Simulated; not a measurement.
# Pd6Co2, r2SCAN: a self-consistent calculation at fixed positions

Program: an electronic-structure code (development build), plane waves with its own PAW datasets. The cell is a known structure type with other elements put in, at an estimated volume. It was generated, and needn't be a real material.

## Input

Lengths are in Å, energies in eV and positions fractional. Keys for the starting density, mixing and convergence are left out.

```yaml
crystal:
  lattice:
    - [0.0, 3.83314288, 0.0]
    - [3.83314288, 0.0, 0.0]
    - [1.91657194, 1.91657194, -7.58987824]
  atoms:
    - { symbol: Pd, position: [0.75, 0.25, 0.5] }
    - { symbol: Pd, position: [0.25, 0.75, 0.5] }
    - { symbol: Pd, position: [0.5, 0.0, 0.0] }
    - { symbol: Pd, position: [0.0, 0.5, 0.0] }
    - { symbol: Pd, position: [0.3745, 0.3745, 0.251] }
    - { symbol: Pd, position: [0.6255, 0.6255, 0.749] }
    - { symbol: Co, position: [0.12465, 0.12465, 0.7507] }
    - { symbol: Co, position: [0.87535, 0.87535, 0.2493] }
kpoints:
  mp_grid: { grid: [5, 5, 3], shift: [0.5, 0.5, 0.5] }
magnetization:
  spin_polarized: false
scf:
  occupations: { method: fermi_dirac }
  lower_state_search: "off"
hamiltonian:
  pseudopotentials: { kind: paw }
  xc: r2scan
basis:
  ecutwfc: 500
```

## Result

- Free energy: -52175.5734 eV per cell, -6521.9467 eV per atom (its zero depends on the PAW datasets)
- Energy extrapolated to zero smearing: -52175.2880 eV per cell
- Valence electrons: 142
- k-points at the start of the run: 24
- Spin: not polarised

Electrons near each atom are the smooth valence density's integral over a sphere (radii in Å: Pd 1.40, Co 1.39). The spheres may overlap, only waves up to 11 Å⁻¹ are summed, and the values aren't ionic charges.

| Atom | Electrons |
|---|---|
| Pd 1 | 17.48 |
| Pd 2 | 17.48 |
| Pd 3 | 17.48 |
| Pd 4 | 17.48 |
| Pd 5 | 17.46 |
| Pd 6 | 17.46 |
| Co 7 | 16.51 |
| Co 8 | 16.51 |

Long-wave Fourier components of the smooth valence density, as the integral over the cell of the density times exp(-iG·r), in electrons:

| h k l | d, Å | Re | Im |
|---|---|---|---|
| 0 0 1 | 7.590 | -0.07 | 0.00 |
| 0 0 2 | 3.795 | -0.68 | 0.00 |
| 0 1 0 | 3.716 | 0.65 | 0.00 |
| 0 1 1 | 3.716 | 0.65 | 0.00 |
| 1 0 0 | 3.716 | 0.65 | 0.00 |
| 1 0 1 | 3.716 | 0.65 | 0.00 |
| 0 1 2 | 3.055 | -0.97 | 0.00 |
| 0 1 -1 | 3.055 | -0.97 | 0.00 |
| 1 0 2 | 3.055 | -0.97 | 0.00 |
| 1 0 -1 | 3.055 | -0.97 | 0.00 |
| 1 1 1 | 2.710 | 2.44 | 0.00 |
| 1 -1 0 | 2.710 | 2.45 | 0.00 |
| 1 1 0 | 2.553 | -0.03 | 0.00 |
| 1 1 2 | 2.553 | -0.03 | 0.00 |

This state isn't known to be the ground state. Spin polarisation was switched off, and a magnetic state may lie much lower.
